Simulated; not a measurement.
# Cd4Tl4Bi4, r2SCAN: a self-consistent calculation at fixed positions

Program: an electronic-structure code (development build), plane waves with its own PAW datasets. The cell is a known structure type with other elements put in, at an estimated volume, with no exact symmetry. It was generated, and needn't be a real material.

## Input

Lengths are in Å, energies in eV and positions fractional. Keys for the starting density, mixing and convergence are left out.

```yaml
crystal:
  lattice:
    - [8.50645003, 0.24161856, 0.03086295]
    - [0.14434499, 4.79490823, -0.00554072]
    - [0.03213459, -0.00965677, 8.51047229]
  atoms:
    - { symbol: Cd, position: [0.848866, 0.720712, 0.438209] }
    - { symbol: Cd, position: [0.668556, 0.248669, 0.929633] }
    - { symbol: Cd, position: [0.31126, 0.729355, 0.065366] }
    - { symbol: Cd, position: [0.142247, 0.262708, 0.57337] }
    - { symbol: Tl, position: [0.516569, 0.790121, 0.69971] }
    - { symbol: Tl, position: [0.994265, 0.284145, 0.148999] }
    - { symbol: Tl, position: [0.99346, 0.774167, 0.802972] }
    - { symbol: Tl, position: [0.526869, 0.217793, 0.318411] }
    - { symbol: Bi, position: [0.705041, 0.805276, 0.078969] }
    - { symbol: Bi, position: [0.807264, 0.21801, 0.608427] }
    - { symbol: Bi, position: [0.178167, 0.788711, 0.424364] }
    - { symbol: Bi, position: [0.306607, 0.283353, 0.929043] }
kpoints:
  mp_grid: { grid: [2, 4, 2], shift: [0.0, 0.5, 0.0] }
magnetization:
  spin_polarized: false
scf:
  occupations: { method: fermi_dirac }
  lower_state_search: "off"
hamiltonian:
  pseudopotentials: { kind: paw }
  xc: r2scan
basis:
  ecutwfc: 500
```

## Result

- Free energy: -128548.8451 eV per cell, -10712.4038 eV per atom (its zero depends on the PAW datasets)
- Energy extrapolated to zero smearing: -128548.7919 eV per cell
- Valence electrons: 192
- k-points at the start of the run: 8
- Spin: not polarised

Electrons near each atom are the smooth valence density's integral over a sphere (radii in Å: Cd 1.40, Tl 1.40, Bi 1.40). The spheres may overlap, only waves up to 11 Å⁻¹ are summed, and the values aren't ionic charges.

| Atom | Electrons |
|---|---|
| Cd 1 | 18.78 |
| Cd 2 | 18.90 |
| Cd 3 | 18.87 |
| Cd 4 | 18.84 |
| Tl 5 | 11.22 |
| Tl 6 | 11.23 |
| Tl 7 | 11.27 |
| Tl 8 | 11.21 |
| Bi 9 | 13.03 |
| Bi 10 | 13.02 |
| Bi 11 | 13.00 |
| Bi 12 | 13.06 |

Long-wave Fourier components of the smooth valence density, as its integral over the cell times exp(-iG·r), in electrons:

| h k l | d, Å | Re | Im |
|---|---|---|---|
| 0 0 1 | 8.510 | 3.84 | 5.67 |
| 1 0 0 | 8.495 | 8.90 | 4.51 |
| 1 0 1 | 6.035 | -34.1 | -0.87 |
| 1 0 -1 | 5.990 | -28.3 | -2.87 |
| 0 1 0 | 4.789 | 3.88 | -0.89 |
| 1 1 0 | 4.280 | -1.18 | 9.35 |
| 0 0 2 | 4.255 | 39.9 | -4.82 |
| 2 0 0 | 4.248 | -24.2 | -6.63 |
| 0 1 -1 | 4.178 | -17.2 | -5.50 |
| 0 1 1 | 4.169 | 11.6 | -0.92 |
| 1 -1 0 | 4.071 | -8.30 | 3.47 |
| 1 1 1 | 3.826 | 20.0 | 8.32 |
| 1 1 -1 | 3.821 | 16.0 | 4.78 |
| 1 0 2 | 3.816 | -2.01 | -12.9 |

This state isn't known to be the ground state.
